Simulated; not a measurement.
# C2H4, PBE: a self-consistent calculation at fixed positions

Program: an electronic-structure code (development build), plane waves with its own PAW datasets. The system is an isolated atom, molecule or cluster in a periodic box.

## Input

Lengths are in Å, energies in eV and positions fractional. Keys for the starting density, mixing and convergence are left out.

```yaml
crystal:
  lattice:
    - [11.340655, 0.0, 0.0]
    - [0.0, 11.915015, 0.0]
    - [0.0, 0.0, 10.335068]
  atoms:
    - { symbol: C, position: [0.523659734, 0.549666043, 0.497063462] }
    - { symbol: C, position: [0.478339389, 0.446480616, 0.503613062] }
    - { symbol: H, position: [0.599235723, 0.566893532, 0.43975806] }
    - { symbol: H, position: [0.482836457, 0.618554446, 0.549590573] }
    - { symbol: H, position: [0.400764277, 0.433034454, 0.56024194] }
    - { symbol: H, position: [0.520016331, 0.381445554, 0.449918813] }
kpoints:
  mp_grid: { grid: [1, 1, 1], shift: [0.0, 0.0, 0.0] }
magnetization:
  spin_polarized: false
scf:
  occupations: { method: gaussian, width: 0.0104 }
  lower_state_search: "off"
hamiltonian:
  pseudopotentials: { kind: paw }
  xc: pbe
basis:
  ecutwfc: 420
```

## Result

- Free energy: -565.3001 eV per cell, -94.2167 eV per atom (its zero depends on the PAW datasets)
- Energy extrapolated to zero smearing: -565.3001 eV per cell
- Valence electrons: 12
- k-points at the start of the run: 1
- Spin: not polarised

Electrons near each atom are the smooth valence density's integral over a sphere (radii in Å: C 1.06, H 0.66). The spheres may overlap, only waves up to 11 Å⁻¹ are summed, and the values aren't ionic charges.

| Atom | Electrons |
|---|---|
| C 1 | 4.59 |
| C 2 | 4.61 |
| H 3 | 0.91 |
| H 4 | 0.87 |
| H 5 | 0.90 |
| H 6 | 0.90 |

Long-wave Fourier components of the smooth valence density, as its integral over the cell times exp(-iG·r), in electrons:

| h k l | d, Å | Re | Im |
|---|---|---|---|
| 0 1 0 | 11.915 | -10.6 | -0.09 |
| 1 0 0 | 11.341 | -11.1 | 0.07 |
| 0 0 1 | 10.335 | -11.2 | 0.02 |
| 1 1 0 | 8.215 | 9.16 | 0.03 |
| 1 -1 0 | 8.215 | 10.4 | -0.15 |
| 0 1 1 | 7.807 | 9.87 | 0.07 |
| 0 1 -1 | 7.807 | 9.94 | 0.10 |
| 1 0 1 | 7.639 | 10.8 | -0.08 |
| 1 0 -1 | 7.639 | 10.0 | -0.05 |
| 1 1 1 | 6.431 | -8.89 | -0.01 |
| 1 1 -1 | 6.431 | -8.34 | -0.03 |
| 1 -1 1 | 6.431 | -10.2 | 0.16 |
| 1 -1 -1 | 6.431 | -9.34 | 0.12 |
| 0 2 0 | 5.957 | 6.97 | 0.14 |

This state isn't known to be the ground state.
